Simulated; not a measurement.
# In4Sr2As4, PBE: a self-consistent calculation at fixed positions

Program: an electronic-structure code (development build), plane waves with its own PAW datasets. The cell is strained, with displaced atoms. It was generated, and needn't be a real material.

## Input

Lengths are in Å, energies in eV and positions fractional. Keys for the starting density, mixing and convergence are left out.

```yaml
crystal:
  lattice:
    - [2.156395, 3.591679, -0.058587]
    - [-2.112818, 3.56652, -0.043423]
    - [-0.065043, -0.252617, 18.272396]
  atoms:
    - { symbol: In, position: [0.299844, 0.352844, 0.169899] }
    - { symbol: In, position: [0.634727, 0.719324, 0.663167] }
    - { symbol: In, position: [0.309949, 0.261938, 0.327991] }
    - { symbol: In, position: [0.649178, 0.632868, 0.831742] }
    - { symbol: Sr, position: [0.015828, 0.92444, 0.995564] }
    - { symbol: Sr, position: [0.029795, 0.915867, 0.498501] }
    - { symbol: As, position: [0.28449, 0.266731, 0.587088] }
    - { symbol: As, position: [0.640287, 0.661982, 0.108382] }
    - { symbol: As, position: [0.337354, 0.379367, 0.895606] }
    - { symbol: As, position: [0.681254, 0.612585, 0.389811] }
kpoints:
  mp_grid: { grid: [5, 5, 1], shift: [0.5, 0.0, 0.0] }
magnetization:
  spin_polarized: false
scf:
  occupations: { method: fermi_dirac }
  lower_state_search: "off"
hamiltonian:
  pseudopotentials: { kind: paw }
  xc: pbe
basis:
  ecutwfc: 420
```

## Result

- Free energy: -48908.4311 eV per cell, -4890.8431 eV per atom (its zero depends on the PAW datasets)
- Energy extrapolated to zero smearing: -48908.4165 eV per cell
- Valence electrons: 132
- k-points at the start of the run: 13
- Spin: not polarised

Electrons near each atom are the smooth valence density's integral over a sphere (radii in Å: In 1.40, Sr 1.40, As 1.40). The spheres may overlap, only waves up to 11 Å⁻¹ are summed, and the values aren't ionic charges.

| Atom | Electrons |
|---|---|
| In 1 | 11.49 |
| In 2 | 11.41 |
| In 3 | 11.48 |
| In 4 | 11.49 |
| Sr 5 | 8.12 |
| Sr 6 | 8.17 |
| As 7 | 14.25 |
| As 8 | 14.17 |
| As 9 | 14.30 |
| As 10 | 14.18 |

Long-wave Fourier components of the smooth valence density, as the integral over the cell of the density times exp(-iG·r), in electrons:

| h k l | d, Å | Re | Im |
|---|---|---|---|
| 0 0 1 | 18.267 | -1.03 | -2.30 |
| 0 0 2 | 9.133 | 8.66 | 1.27 |
| 0 0 3 | 6.089 | -3.95 | 4.70 |
| 0 0 4 | 4.567 | -45.8 | -4.40 |
| 1 0 0 | 3.685 | -26.3 | -6.25 |
| 0 0 5 | 3.653 | -0.30 | 8.41 |
| 0 1 0 | 3.647 | -27.7 | 2.73 |
| 1 0 -1 | 3.627 | -1.43 | 2.48 |
| 1 0 1 | 3.598 | -6.24 | -0.40 |
| 0 1 -1 | 3.582 | -2.18 | 2.15 |
| 1 1 0 | 3.578 | -29.0 | -7.44 |
| 0 1 1 | 3.571 | -12.9 | 6.81 |
| 1 1 -1 | 3.530 | 9.26 | 4.38 |
| 1 1 1 | 3.493 | 10.2 | 9.45 |

This state isn't known to be the ground state.
